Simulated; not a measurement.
# CaAu2Ge2, PBE: a self-consistent calculation at fixed positions

Program: an electronic-structure code (development build), plane waves with its own PAW datasets. The cell matches entry 7209401 of the Crystallography Open Database, at 1.020 times its volume per atom.

## Input

Lengths are in Å, energies in eV and positions fractional. Keys for the starting density, mixing and convergence are left out.

```yaml
crystal:
  lattice:
    - [0.0, 4.45882, 0.0]
    - [4.45882, 0.0, 0.0]
    - [2.22941, 2.22941, -5.148277]
  atoms:
    - { symbol: Ca, position: [0.0, 0.0, 0.0] }
    - { symbol: Au, position: [0.75, 0.25, 0.5] }
    - { symbol: Au, position: [0.25, 0.75, 0.5] }
    - { symbol: Ge, position: [0.379, 0.379, 0.242] }
    - { symbol: Ge, position: [0.621, 0.621, 0.758] }
kpoints:
  mp_grid: { grid: [5, 5, 4], shift: [0.5, 0.5, 0.5] }
magnetization:
  spin_polarized: false
scf:
  occupations: { method: fermi_dirac }
  lower_state_search: "off"
hamiltonian:
  pseudopotentials: { kind: paw }
  xc: pbe
basis:
  ecutwfc: 420
```

## Result

- Free energy: -36707.6969 eV per cell, -7341.5394 eV per atom (its zero depends on the PAW datasets)
- Energy extrapolated to zero smearing: -36707.6705 eV per cell
- Valence electrons: 76
- k-points at the start of the run: 30
- Spin: not polarised

Electrons near each atom are the smooth valence density's integral over a sphere (radii in Å: Ca 1.40, Au 1.40, Ge 1.40). The spheres may overlap, only waves up to 11 Å⁻¹ are summed, and the values aren't ionic charges.

| Atom | Electrons |
|---|---|
| Ca 1 | 8.37 |
| Au 2 | 17.96 |
| Au 3 | 17.96 |
| Ge 4 | 13.07 |
| Ge 5 | 13.07 |

Long-wave Fourier components of the smooth valence density, as its integral over the cell times exp(-iG·r), in electrons:

| h k l | d, Å | Re | Im |
|---|---|---|---|
| 0 0 1 | 5.148 | -22.9 | 0.00 |
| 0 1 0 | 4.092 | -9.32 | 0.00 |
| 0 1 1 | 4.092 | -9.32 | 0.00 |
| 1 0 0 | 4.092 | -9.32 | 0.00 |
| 1 0 1 | 4.092 | -9.32 | 0.00 |
| 1 1 1 | 3.153 | 1.19 | 0.00 |
| 1 -1 0 | 3.153 | 1.18 | 0.00 |
| 0 1 2 | 2.720 | 16.9 | 0.00 |
| 0 1 -1 | 2.720 | 16.9 | 0.00 |
| 1 0 2 | 2.720 | 16.9 | 0.00 |
| 1 0 -1 | 2.720 | 16.9 | 0.00 |
| 1 1 0 | 2.689 | 27.0 | 0.00 |
| 1 1 2 | 2.689 | 27.0 | 0.00 |
| 1 -1 1 | 2.689 | 27.0 | 0.00 |

This state isn't known to be the ground state.
